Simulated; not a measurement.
# In4S4, PBE: a self-consistent calculation at fixed positions

Program: an electronic-structure code (development build), plane waves with its own PAW datasets. The cell is a slab in vacuum. It was generated, and needn't be a real material.

## Input

Lengths are in Å, energies in eV and positions fractional. Keys for the starting density, mixing and convergence are left out.

```yaml
crystal:
  lattice:
    - [3.748699, 0.0, 0.0]
    - [-0.338281, -10.790525, 0.0]
    - [0.0, 0.0, 15.350788]
  atoms:
    - { symbol: In, position: [0.9495, 0.117706, 0.08192] }
    - { symbol: In, position: [0.546693, 0.606175, 0.177265] }
    - { symbol: In, position: [0.022495, 0.870703, 0.055379] }
    - { symbol: In, position: [0.476399, 0.356799, 0.209917] }
    - { symbol: S, position: [0.001624, 0.346465, 0.069315] }
    - { symbol: S, position: [0.510526, 0.840453, 0.187819] }
    - { symbol: S, position: [0.998356, 0.639325, 0.058138] }
    - { symbol: S, position: [0.506964, 0.123935, 0.193365] }
kpoints:
  mp_grid: { grid: [5, 2, 1], shift: [0.0, 0.5, 0.0] }
magnetization:
  spin_polarized: false
scf:
  occupations: { method: fermi_dirac }
  lower_state_search: "off"
hamiltonian:
  pseudopotentials: { kind: paw }
  xc: pbe
basis:
  ecutwfc: 420
```

## Result

- Free energy: -26000.3239 eV per cell, -3250.0405 eV per atom (its zero depends on the PAW datasets)
- Energy extrapolated to zero smearing: -26000.2925 eV per cell
- Valence electrons: 76
- k-points at the start of the run: 5
- Spin: not polarised

Electrons near each atom are the smooth valence density's integral over a sphere (radii in Å: In 1.40, S 1.32). The spheres may overlap, only waves up to 11 Å⁻¹ are summed, and the values aren't ionic charges.

| Atom | Electrons |
|---|---|
| In 1 | 11.54 |
| In 2 | 11.43 |
| In 3 | 11.41 |
| In 4 | 11.38 |
| S 5 | 5.19 |
| S 6 | 5.19 |
| S 7 | 5.26 |
| S 8 | 5.32 |

Long-wave Fourier components of the smooth valence density, as its integral over the cell times exp(-iG·r), in electrons:

| h k l | d, Å | Re | Im |
|---|---|---|---|
| 0 0 1 | 15.351 | 46.6 | -49.5 |
| 0 1 0 | 10.790 | 0.45 | -0.87 |
| 0 1 1 | 8.828 | 2.50 | 6.76 |
| 0 1 -1 | 8.828 | 8.70 | -2.20 |
| 0 0 2 | 7.675 | -2.78 | -47.3 |
| 0 1 2 | 6.255 | 12.5 | 3.97 |
| 0 1 -2 | 6.255 | 12.3 | 7.14 |
| 0 2 0 | 5.395 | -3.81 | -0.48 |
| 0 0 3 | 5.117 | -16.8 | -14.3 |
| 0 2 1 | 5.090 | -3.07 | 1.02 |
| 0 2 -1 | 5.090 | -1.17 | -3.93 |
| 0 1 3 | 4.623 | 12.4 | -9.52 |
| 0 1 -3 | 4.623 | 5.31 | 14.8 |
| 0 2 2 | 4.414 | -4.39 | 1.63 |

This state isn't known to be the ground state.
